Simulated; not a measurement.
# Sb2O6, PBE: a self-consistent calculation at fixed positions

Program: an electronic-structure code (development build), plane waves with its own PAW datasets. The cell is a known structure type with other elements put in, at an estimated volume. It was generated, and needn't be a real material.

## Input

Lengths are in Å, energies in eV and positions fractional. Keys for the starting density, mixing and convergence are left out.

```yaml
crystal:
  lattice:
    - [2.325416, 3.504566, 0.0]
    - [2.325416, -3.504566, 0.0]
    - [0.0, 0.0, -6.82122]
  atoms:
    - { symbol: Sb, position: [0.2138, 0.7862, 0.75] }
    - { symbol: Sb, position: [0.7862, 0.2138, 0.25] }
    - { symbol: O, position: [0.6004, 0.7056, 0.75] }
    - { symbol: O, position: [0.7056, 0.6004, 0.25] }
    - { symbol: O, position: [0.0338, 0.4458, 0.9315] }
    - { symbol: O, position: [0.0338, 0.4458, 0.5685] }
    - { symbol: O, position: [0.4458, 0.0338, 0.0685] }
    - { symbol: O, position: [0.4458, 0.0338, 0.4315] }
kpoints:
  mp_grid: { grid: [5, 5, 3], shift: [0.0, 0.0, 0.5] }
magnetization:
  spin_polarized: false
scf:
  occupations: { method: fermi_dirac }
  lower_state_search: "off"
hamiltonian:
  pseudopotentials: { kind: paw }
  xc: pbe
basis:
  ecutwfc: 420
```

## Result

- Free energy: -16357.3680 eV per cell, -2044.6710 eV per atom (its zero depends on the PAW datasets)
- Energy extrapolated to zero smearing: -16357.2316 eV per cell
- Valence electrons: 66
- k-points at the start of the run: 18
- Spin: not polarised

Electrons near each atom are the smooth valence density's integral over a sphere (radii in Å: Sb 1.40, O 0.95). The spheres may overlap, only waves up to 11 Å⁻¹ are summed, and the values aren't ionic charges.

| Atom | Electrons |
|---|---|
| Sb 1 | 14.13 |
| Sb 2 | 14.13 |
| O 3 | 5.63 |
| O 4 | 5.63 |
| O 5 | 5.60 |
| O 6 | 5.60 |
| O 7 | 5.60 |
| O 8 | 5.60 |

Long-wave Fourier components of the smooth valence density, as its integral over the cell times exp(-iG·r), in electrons:

| h k l | d, Å | Re | Im |
|---|---|---|---|
| 0 1 0 | 3.875 | -0.60 | 2.40 |
| 1 0 0 | 3.875 | -0.60 | 2.40 |
| 1 -1 0 | 3.505 | -26.2 | 0.00 |
| 0 0 2 | 3.411 | -16.1 | 0.00 |
| 0 1 1 | 3.369 | -19.6 | -5.09 |
| 0 1 -1 | 3.369 | 19.6 | 5.09 |
| 1 0 1 | 3.369 | 19.6 | 5.09 |
| 1 0 -1 | 3.369 | -19.6 | -5.09 |
| 1 -1 1 | 3.117 | -1.83 | 0.00 |
| 1 -1 -1 | 3.117 | 1.83 | 0.00 |
| 0 1 2 | 2.560 | 0.92 | -8.89 |
| 0 1 -2 | 2.560 | 0.92 | -8.89 |
| 1 0 2 | 2.560 | 0.92 | -8.89 |
| 1 0 -2 | 2.560 | 0.92 | -8.89 |

This state isn't known to be the ground state.
